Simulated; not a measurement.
# O6Ta2Ge2, r2SCAN with spin-orbit coupling: a self-consistent calculation at fixed positions

Program: an electronic-structure code (development build), plane waves with its own PAW datasets. The cell is a known structure type with other elements put in, at an estimated volume. It was generated, and needn't be a real material.

## Input

Lengths are in Å, energies in eV and positions fractional. Keys for the starting density, mixing and convergence are left out.

```yaml
crystal:
  lattice:
    - [2.460835, 4.262291, 0.0]
    - [-2.460835, 4.262291, 0.0]
    - [0.0, -2.841524, 4.80442]
  atoms:
    - { symbol: O, position: [0.5621, 0.9638, 0.7149] }
    - { symbol: O, position: [0.189, 0.5621, 0.7149] }
    - { symbol: O, position: [0.9638, 0.189, 0.7149] }
    - { symbol: O, position: [0.4379, 0.0362, 0.2851] }
    - { symbol: O, position: [0.811, 0.4379, 0.2851] }
    - { symbol: O, position: [0.0362, 0.811, 0.2851] }
    - { symbol: Ta, position: [0.36694, 0.36694, 0.10082] }
    - { symbol: Ta, position: [0.63306, 0.63306, 0.89918] }
    - { symbol: Ge, position: [0.15927, 0.15927, 0.47781] }
    - { symbol: Ge, position: [0.84073, 0.84073, 0.52219] }
kpoints:
  mp_grid: { grid: [5, 5, 4], shift: [0.5, 0.5, 0.0] }
magnetization:
  noncollinear: true
  spin_orbit: true
scf:
  occupations: { method: fermi_dirac }
hamiltonian:
  pseudopotentials: { kind: paw_fr }
  xc: r2scan
basis:
  ecutwfc: 500
```

## Result

- Free energy: -31849.2340 eV per cell, -3184.9234 eV per atom (its zero depends on the PAW datasets)
- Energy extrapolated to zero smearing: -31849.2115 eV per cell
- Valence electrons: 90
- k-points at the start of the run: 51
- Spin: spinor wavefunctions, with every site's spin moment under 0.01 μB

Electrons near each atom are the smooth valence density's integral over a sphere (radii in Å: O 0.95, Ta 1.40, Ge 1.40). The spheres may overlap, only waves up to 11 Å⁻¹ are summed, and the values aren't ionic charges.

| Atom | Electrons |
|---|---|
| O 1 | 5.91 |
| O 2 | 5.91 |
| O 3 | 5.91 |
| O 4 | 5.91 |
| O 5 | 5.91 |
| O 6 | 5.91 |
| Ta 7 | 11.45 |
| Ta 8 | 11.45 |
| Ge 9 | 15.19 |
| Ge 10 | 15.19 |

Long-wave Fourier components of the smooth valence density, as its integral over the cell times exp(-iG·r), in electrons:

| h k l | d, Å | Re | Im |
|---|---|---|---|
| 0 0 1 | 4.804 | -14.4 | 0.00 |
| 0 1 0 | 4.087 | 4.37 | 0.00 |
| 1 0 0 | 4.087 | 4.37 | 0.00 |
| 1 1 -1 | 4.087 | 4.38 | 0.00 |
| 0 1 -1 | 3.669 | -14.4 | 0.00 |
| 1 0 -1 | 3.669 | -14.4 | 0.00 |
| 1 1 0 | 3.669 | -14.4 | 0.00 |
| 0 1 1 | 2.752 | -21.7 | 0.00 |
| 1 0 1 | 2.752 | -21.7 | 0.00 |
| 1 1 -2 | 2.752 | -21.7 | 0.00 |
| 1 2 -1 | 2.461 | 16.7 | 0.00 |
| 1 -1 0 | 2.461 | 16.7 | 0.00 |
| 2 1 -1 | 2.461 | 16.7 | 0.00 |
| 0 0 2 | 2.402 | -1.23 | 0.00 |

A later search on this cell and these settings reached a lower state, so the state above isn't the ground state.
